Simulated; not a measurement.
# Si2Te4, PBE: a self-consistent calculation at fixed positions

Program: an electronic-structure code (development build), plane waves with its own PAW datasets. The cell is strained, with displaced atoms. It was generated, and needn't be a real material.

## Input

Lengths are in Å, energies in eV and positions fractional. Keys for the starting density, mixing and convergence are left out.

```yaml
crystal:
  lattice:
    - [6.37955, 3.683033, -0.054268]
    - [-2.163823, 3.747649, -0.033587]
    - [-0.016212, -0.070161, 6.726838]
  atoms:
    - { symbol: Si, position: [0.999026, 0.993209, 0.974577] }
    - { symbol: Si, position: [0.497144, 0.509791, 0.973284] }
    - { symbol: Te, position: [0.204035, 0.472499, 0.284369] }
    - { symbol: Te, position: [0.653766, 0.972757, 0.285336] }
    - { symbol: Te, position: [0.332039, 0.999748, 0.718986] }
    - { symbol: Te, position: [0.870021, 0.542321, 0.729062] }
kpoints:
  mp_grid: { grid: [3, 4, 3], shift: [0.0, 0.5, 0.5] }
magnetization:
  spin_polarized: false
scf:
  occupations: { method: gaussian, width: 0.0668 }
  lower_state_search: "off"
hamiltonian:
  pseudopotentials: { kind: paw }
  xc: pbe
basis:
  ecutwfc: 420
```

## Result

- Free energy: -29188.5488 eV per cell, -4864.7581 eV per atom (its zero depends on the PAW datasets)
- Energy extrapolated to zero smearing: -29188.5393 eV per cell
- Valence electrons: 72
- k-points at the start of the run: 18
- Spin: not polarised

Electrons near each atom are the smooth valence density's integral over a sphere (radii in Å: Si 1.40, Te 1.40). The spheres may overlap, only waves up to 11 Å⁻¹ are summed, and the values aren't ionic charges.

| Atom | Electrons |
|---|---|
| Si 1 | 2.73 |
| Si 2 | 2.67 |
| Te 3 | 13.86 |
| Te 4 | 13.85 |
| Te 5 | 13.90 |
| Te 6 | 13.94 |

Long-wave Fourier components of the smooth valence density, as its integral over the cell times exp(-iG·r), in electrons:

| h k l | d, Å | Re | Im |
|---|---|---|---|
| 1 0 0 | 7.366 | -1.33 | -4.02 |
| 0 0 1 | 6.726 | -4.74 | 1.20 |
| 1 0 -1 | 5.003 | 0.92 | -4.80 |
| 1 0 1 | 4.931 | 0.86 | 7.20 |
| 0 1 0 | 4.327 | 0.41 | 3.37 |
| 1 -1 0 | 3.731 | -13.3 | 1.66 |
| 1 1 0 | 3.731 | -24.2 | 2.33 |
| 2 0 0 | 3.683 | -16.1 | 4.14 |
| 0 1 -1 | 3.665 | 2.13 | -0.49 |
| 0 1 1 | 3.614 | -3.65 | 0.01 |
| 0 0 2 | 3.363 | -35.5 | 2.97 |
| 1 1 -1 | 3.292 | -22.6 | 0.60 |
| 1 -1 1 | 3.271 | 41.0 | -5.11 |
| 1 -1 -1 | 3.255 | -30.7 | 2.67 |

This state isn't known to be the ground state.
